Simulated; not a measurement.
# Rb2NaLaS2, PBE: a self-consistent calculation at fixed positions

Program: an electronic-structure code (development build), plane waves with its own PAW datasets. The cell is a crystal's, with a point defect. It was generated, and needn't be a real material.

## Input

Lengths are in Å, energies in eV and positions fractional. Keys for the starting density, mixing and convergence are left out.

```yaml
crystal:
  lattice:
    - [4.761445, -0.066472, 0.003539]
    - [-0.066472, 4.787733, -0.036275]
    - [0.005697, -0.05839, 7.632152]
  atoms:
    - { symbol: Rb, position: [0.980438, 0.516986, 0.650772] }
    - { symbol: Rb, position: [0.497309, 0.997255, 0.344613] }
    - { symbol: Na, position: [0.003212, 0.999094, 0.999275] }
    - { symbol: La, position: [0.478899, 0.521036, 0.014648] }
    - { symbol: S, position: [0.97315, 0.501656, 0.197929] }
    - { symbol: S, position: [0.503851, 0.999345, 0.80672] }
kpoints:
  mp_grid: { grid: [4, 4, 3], shift: [0.0, 0.0, 0.5] }
magnetization:
  spin_polarized: false
scf:
  occupations: { method: fermi_dirac }
  lower_state_search: "off"
hamiltonian:
  pseudopotentials: { kind: paw }
  xc: pbe
basis:
  ecutwfc: 420
```

## Result

- Free energy: -16079.9789 eV per cell, -2679.9965 eV per atom (its zero depends on the PAW datasets)
- Energy extrapolated to zero smearing: -16079.8882 eV per cell
- Valence electrons: 50
- k-points at the start of the run: 26
- Spin: not polarised

Electrons near each atom are the smooth valence density's integral over a sphere (radii in Å: Rb 1.40, Na 1.40, La 1.40, S 1.32). The spheres may overlap, only waves up to 11 Å⁻¹ are summed, and the values aren't ionic charges.

| Atom | Electrons |
|---|---|
| Rb 1 | 7.48 |
| Rb 2 | 7.49 |
| Na 3 | 8.42 |
| La 4 | 8.40 |
| S 5 | 5.37 |
| S 6 | 5.32 |

Long-wave Fourier components of the smooth valence density, as its integral over the cell times exp(-iG·r), in electrons:

| h k l | d, Å | Re | Im |
|---|---|---|---|
| 0 0 1 | 7.631 | 12.4 | -0.98 |
| 0 1 0 | 4.786 | 0.72 | 1.83 |
| 1 0 0 | 4.760 | 0.58 | 0.45 |
| 0 1 -1 | 4.083 | 1.91 | 1.53 |
| 1 0 1 | 4.041 | 0.99 | 1.26 |
| 1 0 -1 | 4.037 | 1.35 | -3.36 |
| 0 1 1 | 4.027 | 1.35 | -0.62 |
| 0 0 2 | 3.816 | 3.32 | -0.93 |
| 1 -1 0 | 3.423 | -4.33 | -0.47 |
| 1 1 0 | 3.329 | -4.04 | -0.79 |
| 1 -1 1 | 3.137 | 14.3 | 1.18 |
| 1 -1 -1 | 3.110 | 13.5 | 1.61 |
| 1 1 -1 | 3.062 | 14.4 | 0.19 |
| 1 1 1 | 3.041 | 13.3 | -0.42 |

This state isn't known to be the ground state.
